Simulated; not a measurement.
# Sb2Zn2K2, r2SCAN: a self-consistent calculation at fixed positions

Program: an electronic-structure code (development build), plane waves with its own PAW datasets. The cell is a known structure type with other elements put in, at an estimated volume. It was generated, and needn't be a real material.

## Input

Lengths are in Å, energies in eV and positions fractional. Keys for the starting density, mixing and convergence are left out.

```yaml
crystal:
  lattice:
    - [2.17193, 3.76189, 0.0]
    - [-2.17193, 3.76189, 0.0]
    - [0.0, 0.0, 10.769376]
  atoms:
    - { symbol: Sb, position: [0.3333, 0.3334, 0.25] }
    - { symbol: Sb, position: [0.6666, 0.6667, 0.75] }
    - { symbol: Zn, position: [0.3333, 0.3334, 0.75] }
    - { symbol: Zn, position: [0.6666, 0.6667, 0.25] }
    - { symbol: K, position: [0.0, 0.0, 0.0] }
    - { symbol: K, position: [0.0, 0.0, 0.5] }
kpoints:
  mp_grid: { grid: [5, 5, 2], shift: [0.0, 0.0, 0.5] }
magnetization:
  spin_polarized: false
scf:
  occupations: { method: fermi_dirac, width: 0.0352 }
  lower_state_search: "off"
hamiltonian:
  pseudopotentials: { kind: paw }
  xc: r2scan
basis:
  ecutwfc: 500
```

## Result

- Free energy: -22737.3862 eV per cell, -3789.5644 eV per atom (its zero depends on the PAW datasets)
- Energy extrapolated to zero smearing: -22737.3862 eV per cell
- Valence electrons: 72
- k-points at the start of the run: 9
- Spin: not polarised

Electrons near each atom are the smooth valence density's integral over a sphere (radii in Å: Sb 1.40, Zn 1.40, K 1.40). The spheres may overlap, only waves up to 11 Å⁻¹ are summed, and the values aren't ionic charges.

| Atom | Electrons |
|---|---|
| Sb 1 | 13.33 |
| Sb 2 | 13.33 |
| Zn 3 | 11.44 |
| Zn 4 | 11.44 |
| K 5 | 7.86 |
| K 6 | 7.86 |

Long-wave Fourier components of the smooth valence density, as its integral over the cell times exp(-iG·r), in electrons:

| h k l | d, Å | Re | Im |
|---|---|---|---|
| 0 0 2 | 5.385 | -32.0 | 0.00 |
| 0 1 0 | 3.762 | -7.98 | 0.01 |
| 1 0 0 | 3.762 | -7.98 | -0.01 |
| 1 1 0 | 3.762 | -7.97 | 0.00 |
| 0 1 1 | 3.551 | -1.77 | 0.00 |
| 0 1 -1 | 3.551 | 1.77 | 0.00 |
| 1 0 1 | 3.551 | -1.77 | 0.00 |
| 1 0 -1 | 3.551 | 1.77 | 0.00 |
| 1 1 1 | 3.551 | 1.77 | 0.00 |
| 1 1 -1 | 3.551 | -1.77 | 0.00 |
| 0 1 2 | 3.084 | 28.0 | -0.01 |
| 0 1 -2 | 3.084 | 28.0 | -0.01 |
| 1 0 2 | 3.084 | 28.0 | 0.01 |
| 1 0 -2 | 3.084 | 28.0 | 0.01 |

This state isn't known to be the ground state.
